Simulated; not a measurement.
# STh, PBEsol: a self-consistent calculation at fixed positions

Program: an electronic-structure code (development build), plane waves with its own PAW datasets. The cell is a known structure type with other elements put in, then strained and with its atoms displaced. It was generated, and needn't be a real material.

## Input

Lengths are in Å, energies in eV and positions fractional. Keys for the starting density, mixing and convergence are left out.

```yaml
crystal:
  lattice:
    - [-0.101986, 2.944307, 2.968596]
    - [2.622879, 0.076482, 2.790127]
    - [2.830319, 2.973278, -0.130958]
  atoms:
    - { symbol: S, position: [0.467186, 0.496401, 0.588394] }
    - { symbol: Th, position: [0.99319, 0.985778, 0.0575] }
kpoints:
  mp_grid: { grid: [5, 6, 5], shift: [0.5, 0.0, 0.0] }
magnetization:
  spin_polarized: false
scf:
  occupations: { method: fermi_dirac, width: 0.1257 }
  lower_state_search: "off"
hamiltonian:
  pseudopotentials: { kind: paw }
  xc: pbesol
basis:
  ecutwfc: 420
```

## Result

- Free energy: -13944.7426 eV per cell, -6972.3713 eV per atom (its zero depends on the PAW datasets)
- Energy extrapolated to zero smearing: -13944.7075 eV per cell
- Valence electrons: 18
- k-points at the start of the run: 76
- Spin: not polarised

Electrons near each atom are the smooth valence density's integral over a sphere (radii in Å: S 1.32, Th 1.40). The spheres may overlap, only waves up to 11 Å⁻¹ are summed, and the values aren't ionic charges.

| Atom | Electrons |
|---|---|
| S 1 | 5.54 |
| Th 2 | 8.62 |

Long-wave Fourier components of the smooth valence density, as its integral over the cell times exp(-iG·r), in electrons:

| h k l | d, Å | Re | Im |
|---|---|---|---|
| 0 0 1 | 3.466 | 1.91 | -0.03 |
| 1 0 0 | 3.415 | 1.73 | -0.47 |
| 1 1 1 | 3.256 | 1.51 | -0.04 |
| 0 1 0 | 3.141 | 1.32 | 0.32 |
| 1 1 0 | 2.931 | 6.05 | 1.04 |
| 1 0 1 | 2.919 | 5.77 | -1.98 |
| 0 1 1 | 2.764 | 4.91 | -1.96 |
| 1 0 -1 | 2.130 | 2.05 | 1.30 |
| 2 1 1 | 2.088 | 2.28 | -0.36 |
| 0 1 -1 | 2.049 | 1.85 | 1.03 |
| 1 1 2 | 2.046 | 1.52 | -1.35 |
| 1 -1 0 | 1.970 | 1.68 | 0.11 |
| 1 2 1 | 1.910 | 1.41 | -0.32 |
| 2 1 0 | 1.817 | 0.17 | -0.10 |

This state isn't known to be the ground state.
